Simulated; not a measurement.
# CsB4As3, PBE: a self-consistent calculation at fixed positions

Program: an electronic-structure code (development build), plane waves with its own PAW datasets. The cell is a known structure type with other elements put in, at an estimated volume. It was generated, and needn't be a real material.

## Input

Lengths are in Å, energies in eV and positions fractional. Keys for the starting density, mixing and convergence are left out.

```yaml
crystal:
  lattice:
    - [3.878648, 0.0, 0.0]
    - [0.0, 3.878648, 0.0]
    - [0.0, 0.0, 9.811479]
  atoms:
    - { symbol: Cs, position: [0.0, 0.0, 0.5] }
    - { symbol: B, position: [0.0, 0.5, 0.15487] }
    - { symbol: B, position: [0.5, 0.0, 0.15487] }
    - { symbol: B, position: [0.0, 0.5, 0.84513] }
    - { symbol: B, position: [0.5, 0.0, 0.84513] }
    - { symbol: As, position: [0.5, 0.5, 0.28373] }
    - { symbol: As, position: [0.5, 0.5, 0.71627] }
    - { symbol: As, position: [0.0, 0.0, 0.0] }
kpoints:
  mp_grid: { grid: [5, 5, 2], shift: [0.5, 0.5, 0.5] }
magnetization:
  spin_polarized: false
scf:
  occupations: { method: fermi_dirac }
  lower_state_search: "off"
hamiltonian:
  pseudopotentials: { kind: paw }
  xc: pbe
basis:
  ecutwfc: 420
```

## Result

- Free energy: -20854.6310 eV per cell, -2606.8289 eV per atom (its zero depends on the PAW datasets)
- Energy extrapolated to zero smearing: -20854.5790 eV per cell
- Valence electrons: 66
- k-points at the start of the run: 6
- Spin: not polarised

Electrons near each atom are the smooth valence density's integral over a sphere (radii in Å: Cs 1.40, B 1.15, As 1.40). The spheres may overlap, only waves up to 11 Å⁻¹ are summed, and the values aren't ionic charges.

| Atom | Electrons |
|---|---|
| Cs 1 | 6.73 |
| B 2 | 2.36 |
| B 3 | 2.36 |
| B 4 | 2.36 |
| B 5 | 2.36 |
| As 6 | 14.12 |
| As 7 | 14.12 |
| As 8 | 14.00 |

Long-wave Fourier components of the smooth valence density, as its integral over the cell times exp(-iG·r), in electrons:

| h k l | d, Å | Re | Im |
|---|---|---|---|
| 0 0 1 | 9.812 | 6.60 | 0.00 |
| 0 0 2 | 4.906 | -7.93 | 0.00 |
| 0 1 0 | 3.879 | -7.21 | 0.00 |
| 1 0 0 | 3.879 | -7.21 | 0.00 |
| 0 1 1 | 3.607 | 11.8 | 0.00 |
| 0 1 -1 | 3.607 | 11.8 | 0.00 |
| 1 0 1 | 3.607 | 11.8 | 0.00 |
| 1 0 -1 | 3.607 | 11.8 | 0.00 |
| 0 0 3 | 3.271 | 14.1 | 0.00 |
| 0 1 2 | 3.043 | 31.6 | 0.00 |
| 0 1 -2 | 3.043 | 31.6 | 0.00 |
| 1 0 2 | 3.043 | 31.6 | 0.00 |
| 1 0 -2 | 3.043 | 31.6 | 0.00 |
| 1 1 0 | 2.743 | 26.3 | 0.00 |

This state isn't known to be the ground state.
